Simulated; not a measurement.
# Rh3Sn3Dy3, r2SCAN: a self-consistent calculation at fixed positions

Program: an electronic-structure code (development build), plane waves with its own PAW datasets. The cell is a known structure type with other elements put in, at an estimated volume. It was generated, and needn't be a real material.

## Input

Lengths are in Å, energies in eV and positions fractional. Keys for the starting density, mixing and convergence are left out.

```yaml
crystal:
  lattice:
    - [7.39855659, 0.0, 0.0]
    - [-3.6992783, 6.40734134, 0.0]
    - [0.0, 0.0, 3.79837122]
  atoms:
    - { symbol: Rh, position: [0.6667, 0.3333, 0.5], spin: 1.0 }
    - { symbol: Rh, position: [0.3333, 0.6667, 0.5], spin: -1.0 }
    - { symbol: Sn, position: [0.25849, 0.0, 0.5] }
    - { symbol: Sn, position: [0.74151, 0.74151, 0.5] }
    - { symbol: Sn, position: [0.0, 0.25849, 0.5] }
    - { symbol: Rh, position: [0.0, 0.0, 0.0], spin: 1.0 }
    - { symbol: Dy, position: [0.59265, 0.0, 0.0], spin: -5.0 }
    - { symbol: Dy, position: [0.40735, 0.40735, 0.0], spin: 5.0 }
    - { symbol: Dy, position: [0.0, 0.59265, 0.0], spin: -5.0 }
kpoints:
  mp_grid: { grid: [3, 3, 5], shift: [0.0, 0.0, 0.5] }
magnetization:
  spin_polarized: true
scf:
  occupations: { method: fermi_dirac, width: 0.0609 }
hamiltonian:
  pseudopotentials: { kind: paw }
  xc: r2scan
basis:
  ecutwfc: 500
```

## Result

- Free energy: -69224.3689 eV per cell, -7691.5965 eV per atom (its zero depends on the PAW datasets)
- Energy extrapolated to zero smearing: -69224.3218 eV per cell
- Valence electrons: 153
- k-points at the start of the run: 23 (the crystal's symmetry wasn't imposed)
- Spin: collinear
- Total spin moment of the cell: about -5.0 μB

Electrons near each atom are the smooth valence density's integral over a sphere (radii in Å: Rh 1.40, Sn 1.40, Dy 1.40). The spheres may overlap, only waves up to 11 Å⁻¹ are summed, and the values aren't ionic charges. The spin moments are the program's own, from other spheres that don't overlap.

| Atom | Electrons | Spin moment, μB |
|---|---|---|
| Rh 1 | 16.42 | 0.01 |
| Rh 2 | 16.42 | 0.00 |
| Sn 3 | 12.49 | 0.00 |
| Sn 4 | 12.49 | 0.00 |
| Sn 5 | 12.49 | 0.00 |
| Rh 6 | 16.55 | -0.01 |
| Dy 7 | 17.85 | -4.92 |
| Dy 8 | 17.85 | 4.91 |
| Dy 9 | 17.85 | -4.92 |

Long-wave Fourier components of the smooth valence density, as its integral over the cell times exp(-iG·r), in electrons:

| h k l | d, Å | Re | Im |
|---|---|---|---|
| 0 1 0 | 6.407 | -0.96 | 0.00 |
| 1 -1 0 | 6.407 | -0.98 | 0.00 |
| 1 0 0 | 6.407 | -0.96 | 0.00 |
| 0 0 1 | 3.798 | 1.51 | 0.00 |
| 1 -2 0 | 3.699 | 8.71 | 8.77 |
| 1 1 0 | 3.699 | 8.71 | 8.77 |
| 2 -1 0 | 3.699 | 8.71 | -8.76 |
| 0 1 1 | 3.267 | 6.42 | 0.00 |
| 0 1 -1 | 3.267 | 6.42 | 0.00 |
| 1 -1 1 | 3.267 | 6.43 | 0.00 |
| 1 -1 -1 | 3.267 | 6.43 | 0.00 |
| 1 0 1 | 3.267 | 6.42 | 0.00 |
| 1 0 -1 | 3.267 | 6.42 | 0.00 |
| 0 2 0 | 3.204 | 14.9 | 0.00 |

A later search on this cell and these settings reached a state 1.4 meV per atom lower, so the state above isn't the ground state. An open f shell has many self-consistent states, and a run often ends in a higher one.
